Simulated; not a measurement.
# Ho4Ge8Ir4, PBE: a self-consistent calculation at fixed positions

Program: an electronic-structure code (development build), plane waves with its own PAW datasets. The cell is strained, with displaced atoms. It was generated, and needn't be a real material.

## Input

Lengths are in Å, energies in eV and positions fractional. Keys for the starting density, mixing and convergence are left out.

```yaml
crystal:
  lattice:
    - [0.072333, -0.051381, 8.956515]
    - [4.238157, 0.080666, 0.034804]
    - [2.234818, 8.440086, -4.507412]
  atoms:
    - { symbol: Ho, position: [0.250617, 0.021857, 0.986544] }
    - { symbol: Ho, position: [0.747203, 0.999228, 0.001662] }
    - { symbol: Ge, position: [0.082904, 0.429249, 0.175227] }
    - { symbol: Ge, position: [0.906953, 0.600253, 0.821164] }
    - { symbol: Ge, position: [0.587182, 0.441639, 0.159924] }
    - { symbol: Ge, position: [0.425622, 0.587574, 0.838846] }
    - { symbol: Ho, position: [0.720331, 0.76725, 0.444573] }
    - { symbol: Ho, position: [0.279105, 0.198255, 0.555173] }
    - { symbol: Ge, position: [0.640846, 0.199948, 0.588826] }
    - { symbol: Ge, position: [0.049148, 0.814486, 0.409382] }
    - { symbol: Ge, position: [0.363101, 0.790078, 0.409834] }
    - { symbol: Ge, position: [0.948675, 0.224702, 0.588915] }
    - { symbol: Ir, position: [0.386341, 0.35874, 0.294463] }
    - { symbol: Ir, position: [0.098232, 0.623352, 0.724204] }
    - { symbol: Ir, position: [0.62619, 0.647626, 0.708358] }
    - { symbol: Ir, position: [0.919454, 0.342757, 0.285477] }
kpoints:
  mp_grid: { grid: [3, 5, 2], shift: [0.5, 0.0, 0.5] }
magnetization:
  spin_polarized: false
scf:
  occupations: { method: fermi_dirac }
  lower_state_search: "off"
hamiltonian:
  pseudopotentials: { kind: paw }
  xc: pbe
basis:
  ecutwfc: 420
```

## Result

- Free energy: -127378.0020 eV per cell, -7961.1251 eV per atom (its zero depends on the PAW datasets)
- Energy extrapolated to zero smearing: -127376.5908 eV per cell
- Valence electrons: 264
- k-points at the start of the run: 15
- Spin: not polarised

Electrons near each atom are the smooth valence density's integral over a sphere (radii in Å: Ho 1.40, Ge 1.40, Ir 1.40). The spheres may overlap, only waves up to 11 Å⁻¹ are summed, and the values aren't ionic charges.

| Atom | Electrons |
|---|---|
| Ho 1 | 18.83 |
| Ho 2 | 18.82 |
| Ge 3 | 13.39 |
| Ge 4 | 13.42 |
| Ge 5 | 12.93 |
| Ge 6 | 12.97 |
| Ho 7 | 19.15 |
| Ho 8 | 19.11 |
| Ge 9 | 13.33 |
| Ge 10 | 13.34 |
| Ge 11 | 13.28 |
| Ge 12 | 13.21 |
| Ir 13 | 16.15 |
| Ir 14 | 16.17 |
| Ir 15 | 16.30 |
| Ir 16 | 16.35 |

Long-wave Fourier components of the smooth valence density, as its integral over the cell times exp(-iG·r), in electrons:

| h k l | d, Å | Re | Im |
|---|---|---|---|
| 0 0 1 | 8.369 | -31.2 | 1.65 |
| 1 0 -1 | 7.935 | 4.20 | 0.81 |
| 1 0 0 | 7.858 | 3.52 | 1.41 |
| 1 0 -2 | 4.761 | -19.1 | 0.52 |
| 1 0 1 | 4.711 | -7.38 | -0.48 |
| 2 0 -1 | 4.478 | -22.3 | 4.21 |
| 0 0 2 | 4.185 | 7.71 | 4.09 |
| 0 1 1 | 4.143 | -20.4 | 1.41 |
| 0 1 0 | 4.070 | -19.4 | 0.27 |
| 2 0 -2 | 3.967 | -16.7 | -0.03 |
| 2 0 0 | 3.929 | -13.8 | -1.85 |
| 1 1 0 | 3.854 | -14.9 | -6.13 |
| 1 -1 -1 | 3.805 | -12.1 | 3.36 |
| 1 1 1 | 3.539 | 9.43 | -0.03 |

This state isn't known to be the ground state.
